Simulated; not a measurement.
# Fe2O2Br2, a composed functional: a self-consistent calculation at fixed positions

Program: an electronic-structure code (development build), plane waves with its own PAW datasets. The cell is a known structure type with other elements put in, at an estimated volume. It was generated, and needn't be a real material.

## Input

Lengths are in Å, energies in eV and positions fractional. Keys for the starting density, mixing and convergence are left out.

```yaml
crystal:
  lattice:
    - [3.757167, 0.0, 0.0]
    - [0.0, 3.364033, 0.0]
    - [0.0, 0.0, 8.385201]
  atoms:
    - { symbol: Fe, position: [0.25, 0.25, 0.104], spin: 4.0 }
    - { symbol: Fe, position: [0.75, 0.75, 0.896], spin: 4.0 }
    - { symbol: O, position: [0.25, 0.75, 0.963], spin: 0.0 }
    - { symbol: O, position: [0.75, 0.25, 0.037], spin: 0.0 }
    - { symbol: Br, position: [0.25, 0.75, 0.328], spin: 0.0 }
    - { symbol: Br, position: [0.75, 0.25, 0.672], spin: 0.0 }
kpoints:
  mp_grid: { grid: [3, 3, 1], shift: [0, 0, 0] }
magnetization:
  spin_polarized: true
scf:
  occupations: { method: gaussian, width: 0.0127 }
hamiltonian:
  pseudopotentials: { kind: paw }
  xc:
    exchange: pbe
    correlation: pbe
    exx: { coeff: 0.324, omega: 0.119 }
basis:
  ecutwfc: 420
```

## Result

The hybrid ran on the mesh above. Its free energy and density were then corrected to a 5×5×2 mesh, by adding the change that a PBE run showed between the two meshes.

- Free energy: -15666.3894 eV per cell, -2611.0649 eV per atom (its zero depends on the PAW datasets)
- Valence electrons: 58
- k-points at the start of the run: 4
- Spin: collinear
- Total spin moment of the cell: about 9.9 μB

Electrons near each atom are the smooth valence density's integral over a sphere (radii in Å: Fe 1.40, O 0.95, Br 1.40). The spheres may overlap, only waves up to 11 Å⁻¹ are summed, and the values aren't ionic charges. The spin moments are the program's own, from other spheres that don't overlap.

| Atom | Electrons | Spin moment, μB |
|---|---|---|
| Fe 1 | 15.56 | 4.01 |
| Fe 2 | 15.56 | 4.01 |
| O 3 | 5.83 | 0.39 |
| O 4 | 5.83 | 0.39 |
| Br 5 | 6.15 | 0.20 |
| Br 6 | 6.15 | 0.20 |

Long-wave Fourier components of the smooth valence density, as its integral over the cell times exp(-iG·r), in electrons:

| h k l | d, Å | Re | Im |
|---|---|---|---|
| 0 0 1 | 8.385 | 29.2 | 0.00 |
| 0 0 2 | 4.193 | 11.0 | 0.00 |
| 1 0 1 | 3.429 | -18.4 | 0.00 |
| 1 0 -1 | 3.429 | 18.4 | 0.00 |
| 0 1 1 | 3.122 | -10.4 | 0.00 |
| 0 1 -1 | 3.122 | 10.4 | 0.00 |
| 1 0 2 | 2.798 | -12.8 | 0.00 |
| 1 0 -2 | 2.798 | 12.8 | 0.00 |
| 0 0 3 | 2.795 | 3.46 | 0.00 |
| 0 1 2 | 2.624 | -27.1 | 0.00 |
| 0 1 -2 | 2.624 | 27.1 | 0.00 |
| 1 1 0 | 2.506 | -8.20 | 0.00 |
| 1 -1 0 | 2.506 | 8.20 | 0.00 |
| 1 1 1 | 2.401 | -9.45 | 0.00 |

This state isn't known to be the ground state.
